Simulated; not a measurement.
# OsO, a composed functional: a self-consistent calculation at fixed positions

Program: an electronic-structure code (development build), plane waves with its own PAW datasets. The cell is a known structure type with other elements put in, then strained and with its atoms displaced. It was generated, and needn't be a real material.

## Input

Lengths are in Å, energies in eV and positions fractional. Keys for the starting density, mixing and convergence are left out.

```yaml
crystal:
  lattice:
    - [-0.002424, 2.077811, 2.085883]
    - [2.056453, 0.013692, 2.069766]
    - [2.063488, 2.068729, 0.006657]
  atoms:
    - { symbol: Os, position: [0.973055, 0.97385, 0.027364] }
    - { symbol: O, position: [0.488059, 0.478526, 0.531498] }
kpoints:
  mp_grid: { grid: [7, 7, 7], shift: [0.0, 0.5, 0.5] }
magnetization:
  spin_polarized: false
scf:
  occupations: { method: fermi_dirac }
  lower_state_search: "off"
hamiltonian:
  pseudopotentials: { kind: paw }
  xc: { exchange: pbe, correlation: none }
basis:
  ecutwfc: 420
```

## Result

- Free energy: -11810.2527 eV per cell, -5905.1263 eV per atom (its zero depends on the PAW datasets)
- Energy extrapolated to zero smearing: -11810.2235 eV per cell
- Valence electrons: 22
- k-points at the start of the run: 172
- Spin: not polarised

Electrons near each atom are the smooth valence density's integral over a sphere (radii in Å: Os 1.40, O 0.95). The spheres may overlap, only waves up to 11 Å⁻¹ are summed, and the values aren't ionic charges.

| Atom | Electrons |
|---|---|
| Os 1 | 15.61 |
| O 2 | 6.01 |

Long-wave Fourier components of the smooth valence density, as its integral over the cell times exp(-iG·r), in electrons:

| h k l | d, Å | Re | Im |
|---|---|---|---|
| 1 0 0 | 2.398 | 3.24 | 0.92 |
| 1 1 1 | 2.394 | 3.23 | 1.10 |
| 0 0 1 | 2.384 | 3.26 | -0.47 |
| 0 1 0 | 2.373 | 3.20 | 0.64 |
| 1 1 0 | 2.074 | 8.30 | 2.47 |
| 1 0 1 | 2.066 | 8.60 | -0.40 |
| 0 1 1 | 2.061 | 8.58 | -0.24 |
| 2 1 1 | 1.472 | 4.14 | 0.96 |
| 1 0 -1 | 1.466 | 4.01 | 1.29 |
| 1 1 2 | 1.461 | 4.15 | -0.35 |
| 1 2 1 | 1.459 | 4.01 | 1.02 |
| 1 -1 0 | 1.458 | 4.15 | -0.09 |
| 0 1 -1 | 1.456 | 3.91 | 1.36 |
| 2 1 0 | 1.255 | -0.03 | 0.26 |

This state isn't known to be the ground state.
